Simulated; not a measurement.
# Cu2Si2Cl8, r2SCAN: a self-consistent calculation at fixed positions

Program: an electronic-structure code (development build), plane waves with its own PAW datasets. The cell is a known structure type with other elements put in, at an estimated volume. It was generated, and needn't be a real material.

## Input

Lengths are in Å, energies in eV and positions fractional. Keys for the starting density, mixing and convergence are left out.

```yaml
crystal:
  lattice:
    - [5.380304, 0.0, 0.0]
    - [0.0, 5.380304, 0.0]
    - [0.0, 0.0, 10.141146]
  atoms:
    - { symbol: Cu, position: [0.0, 0.0, 0.5] }
    - { symbol: Cu, position: [0.0, 0.0, 0.0] }
    - { symbol: Si, position: [0.0, 0.5, 0.25] }
    - { symbol: Si, position: [0.5, 0.0, 0.75] }
    - { symbol: Cl, position: [0.2329, 0.26724, 0.37595] }
    - { symbol: Cl, position: [0.26724, 0.7671, 0.62405] }
    - { symbol: Cl, position: [0.7671, 0.73276, 0.37595] }
    - { symbol: Cl, position: [0.73276, 0.2329, 0.62405] }
    - { symbol: Cl, position: [0.2329, 0.73276, 0.12405] }
    - { symbol: Cl, position: [0.26724, 0.2329, 0.87595] }
    - { symbol: Cl, position: [0.7671, 0.26724, 0.12405] }
    - { symbol: Cl, position: [0.73276, 0.7671, 0.87595] }
kpoints:
  mp_grid: { grid: [4, 4, 2], shift: [0.0, 0.0, 0.5] }
magnetization:
  spin_polarized: false
scf:
  occupations: { method: fermi_dirac }
  lower_state_search: "off"
hamiltonian:
  pseudopotentials: { kind: paw }
  xc: r2scan
basis:
  ecutwfc: 500
```

## Result

- Free energy: -23216.8687 eV per cell, -1934.7391 eV per atom (its zero depends on the PAW datasets)
- Energy extrapolated to zero smearing: -23216.7556 eV per cell
- Valence electrons: 102
- k-points at the start of the run: 6
- Spin: not polarised

Electrons near each atom are the smooth valence density's integral over a sphere (radii in Å: Cu 1.40, Si 1.40, Cl 1.28). The spheres may overlap, only waves up to 11 Å⁻¹ are summed, and the values aren't ionic charges.

| Atom | Electrons |
|---|---|
| Cu 1 | 18.62 |
| Cu 2 | 18.62 |
| Si 3 | 3.66 |
| Si 4 | 3.66 |
| Cl 5 | 6.30 |
| Cl 6 | 6.30 |
| Cl 7 | 6.30 |
| Cl 8 | 6.30 |
| Cl 9 | 6.30 |
| Cl 10 | 6.30 |
| Cl 11 | 6.30 |
| Cl 12 | 6.30 |

Long-wave Fourier components of the smooth valence density, as its integral over the cell times exp(-iG·r), in electrons:

| h k l | d, Å | Re | Im |
|---|---|---|---|
| 0 1 0 | 5.380 | 34.5 | 0.00 |
| 1 0 0 | 5.380 | 34.5 | 0.00 |
| 0 0 2 | 5.071 | 29.9 | 0.00 |
| 0 1 1 | 4.753 | 0.00 | 7.52 |
| 0 1 -1 | 4.753 | 0.00 | -7.52 |
| 1 0 1 | 4.753 | 0.00 | -7.52 |
| 1 0 -1 | 4.753 | 0.00 | 7.52 |
| 1 1 0 | 3.804 | 28.2 | 0.00 |
| 1 -1 0 | 3.804 | 28.2 | 0.00 |
| 0 1 2 | 3.690 | 31.4 | 0.00 |
| 0 1 -2 | 3.690 | 31.4 | 0.00 |
| 1 0 2 | 3.690 | 31.4 | 0.00 |
| 1 0 -2 | 3.690 | 31.4 | 0.00 |
| 1 1 2 | 3.043 | 31.4 | -28.1 |

This state isn't known to be the ground state.
